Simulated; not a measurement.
# Ti8O24Sr8, LDA +U: a self-consistent calculation at fixed positions

Program: an electronic-structure code (development build), plane waves with its own PAW datasets. The cell is a crystal's, with a point defect. It was generated, and needn't be a real material.

## Input

Lengths are in Å, energies in eV and positions fractional. Keys for the starting density, mixing and convergence are left out.

```yaml
crystal:
  lattice:
    - [7.81418888, 0.0, 0.0]
    - [0.0, 7.81418888, 0.0]
    - [0.0, 0.0, 7.81418888]
  atoms:
    - { symbol: Ti, position: [0.0, 0.0, 0.0], spin: 1.0 }
    - { symbol: Ti, position: [0.0, 0.0, 0.5] }
    - { symbol: Ti, position: [0.0, 0.5, 0.0] }
    - { symbol: Ti, position: [0.0, 0.5, 0.5] }
    - { symbol: Ti, position: [0.5, 0.0, 0.0] }
    - { symbol: Ti, position: [0.5, 0.0, 0.5] }
    - { symbol: Ti, position: [0.5, 0.5, 0.0] }
    - { symbol: Ti, position: [0.5, 0.5, 0.5] }
    - { symbol: O, position: [0.267117837, 0.0, 0.0] }
    - { symbol: O, position: [0.25, 0.0, 0.5] }
    - { symbol: O, position: [0.25, 0.5, 0.0] }
    - { symbol: O, position: [0.25, 0.5, 0.5] }
    - { symbol: O, position: [0.732882163, 0.0, 0.0] }
    - { symbol: O, position: [0.75, 0.0, 0.5] }
    - { symbol: O, position: [0.75, 0.5, 0.0] }
    - { symbol: O, position: [0.75, 0.5, 0.5] }
    - { symbol: O, position: [0.0, 0.267117837, 0.0] }
    - { symbol: O, position: [0.0, 0.25, 0.5] }
    - { symbol: O, position: [0.0, 0.732882163, 0.0] }
    - { symbol: O, position: [0.0, 0.75, 0.5] }
    - { symbol: O, position: [0.5, 0.25, 0.0] }
    - { symbol: O, position: [0.5, 0.25, 0.5] }
    - { symbol: O, position: [0.5, 0.75, 0.0] }
    - { symbol: O, position: [0.5, 0.75, 0.5] }
    - { symbol: O, position: [0.0, 0.0, 0.267117837] }
    - { symbol: O, position: [0.0, 0.0, 0.732882163] }
    - { symbol: O, position: [0.0, 0.5, 0.25] }
    - { symbol: O, position: [0.0, 0.5, 0.75] }
    - { symbol: O, position: [0.5, 0.0, 0.25] }
    - { symbol: O, position: [0.5, 0.0, 0.75] }
    - { symbol: O, position: [0.5, 0.5, 0.25] }
    - { symbol: O, position: [0.5, 0.5, 0.75] }
    - { symbol: Sr, position: [0.25, 0.25, 0.25] }
    - { symbol: Sr, position: [0.25, 0.25, 0.75] }
    - { symbol: Sr, position: [0.25, 0.75, 0.25] }
    - { symbol: Sr, position: [0.25, 0.75, 0.75] }
    - { symbol: Sr, position: [0.75, 0.25, 0.25] }
    - { symbol: Sr, position: [0.75, 0.25, 0.75] }
    - { symbol: Sr, position: [0.75, 0.75, 0.25] }
    - { symbol: Sr, position: [0.75, 0.75, 0.75] }
kpoints:
  mp_grid: { grid: [3, 3, 3], shift: [0.0, 0.0, 0.0] }
magnetization:
  spin_polarized: true
scf:
  occupations: { method: fermi_dirac }
hamiltonian:
  pseudopotentials: { kind: paw }
  xc: lda
  hubbard:
    projectors: all-electron-ortho-atomic
    sites: [{ species: Ti, l: d, u_eff: 4.65 }]
basis:
  ecutwfc: 420
total_charge: -1
```

## Result

- Free energy: -60509.2046 eV per cell, -1512.7301 eV per atom (its zero depends on the PAW datasets)
- Energy extrapolated to zero smearing: -60509.2040 eV per cell
- Valence electrons: 321
- k-points at the start of the run: 14 (the crystal's symmetry wasn't imposed)
- Spin: collinear

Electrons near each atom are the smooth valence density's integral over a sphere (radii in Å: Ti 1.40, O 0.95, Sr 1.40). The spheres may overlap, only waves up to 11 Å⁻¹ are summed, and the values aren't ionic charges. The spin moments are the program's own, from other spheres that don't overlap.

| Atom | Electrons | Spin moment, μB |
|---|---|---|
| Ti 1 | 11.26 | 0.70 |
| Ti 2 | 12.55 | 0.01 |
| Ti 3 | 12.56 | 0.02 |
| Ti 4 | 12.02 | 0.01 |
| Ti 5 | 12.55 | 0.01 |
| Ti 6 | 12.02 | 0.00 |
| Ti 7 | 12.02 | 0.01 |
| Ti 8 | 12.02 | 0.00 |
| O 9 | 5.76 | -0.01 |
| O 10 | 5.74 | 0.00 |
| O 11 | 5.74 | 0.00 |
| O 12 | 5.74 | 0.00 |
| O 13 | 5.76 | -0.01 |
| O 14 | 5.74 | 0.00 |
| O 15 | 5.74 | 0.00 |
| O 16 | 5.74 | 0.00 |
| O 17 | 5.76 | 0.00 |
| O 18 | 5.74 | 0.00 |
| O 19 | 5.76 | 0.00 |
| O 20 | 5.74 | 0.00 |
| O 21 | 5.74 | 0.00 |
| O 22 | 5.74 | 0.00 |
| O 23 | 5.74 | 0.00 |
| O 24 | 5.74 | 0.00 |
| O 25 | 5.76 | -0.01 |
| O 26 | 5.76 | -0.01 |
| O 27 | 5.74 | 0.00 |
| O 28 | 5.74 | 0.00 |
| O 29 | 5.74 | 0.00 |
| O 30 | 5.74 | 0.00 |
| O 31 | 5.74 | 0.00 |
| O 32 | 5.74 | 0.00 |
| Sr 33 | 8.08 | 0.00 |
| Sr 34 | 8.08 | 0.00 |
| Sr 35 | 8.08 | 0.00 |
| Sr 36 | 8.08 | 0.00 |
| Sr 37 | 8.08 | 0.00 |
| Sr 38 | 8.08 | 0.00 |
| Sr 39 | 8.08 | 0.00 |
| Sr 40 | 8.08 | 0.00 |

Long-wave Fourier components of the smooth valence density, as its integral over the cell times exp(-iG·r), in electrons:

| h k l | d, Å | Re | Im |
|---|---|---|---|
| 0 0 1 | 7.814 | -1.16 | 0.00 |
| 0 1 0 | 7.814 | -1.19 | 0.00 |
| 1 0 0 | 7.814 | -1.16 | 0.00 |
| 0 1 1 | 5.526 | -2.42 | 0.00 |
| 0 1 -1 | 5.526 | -2.42 | 0.00 |
| 1 0 1 | 5.526 | -2.42 | 0.00 |
| 1 0 -1 | 5.526 | -2.38 | 0.00 |
| 1 1 0 | 5.526 | -2.42 | 0.00 |
| 1 -1 0 | 5.526 | -2.42 | 0.00 |
| 1 1 1 | 4.511 | -3.48 | 0.00 |
| 1 1 -1 | 4.511 | -3.44 | 0.00 |
| 1 -1 1 | 4.511 | -3.48 | 0.00 |
| 1 -1 -1 | 4.511 | -3.44 | 0.00 |
| 0 0 2 | 3.907 | 60.9 | 0.00 |

This state isn't known to be the ground state.
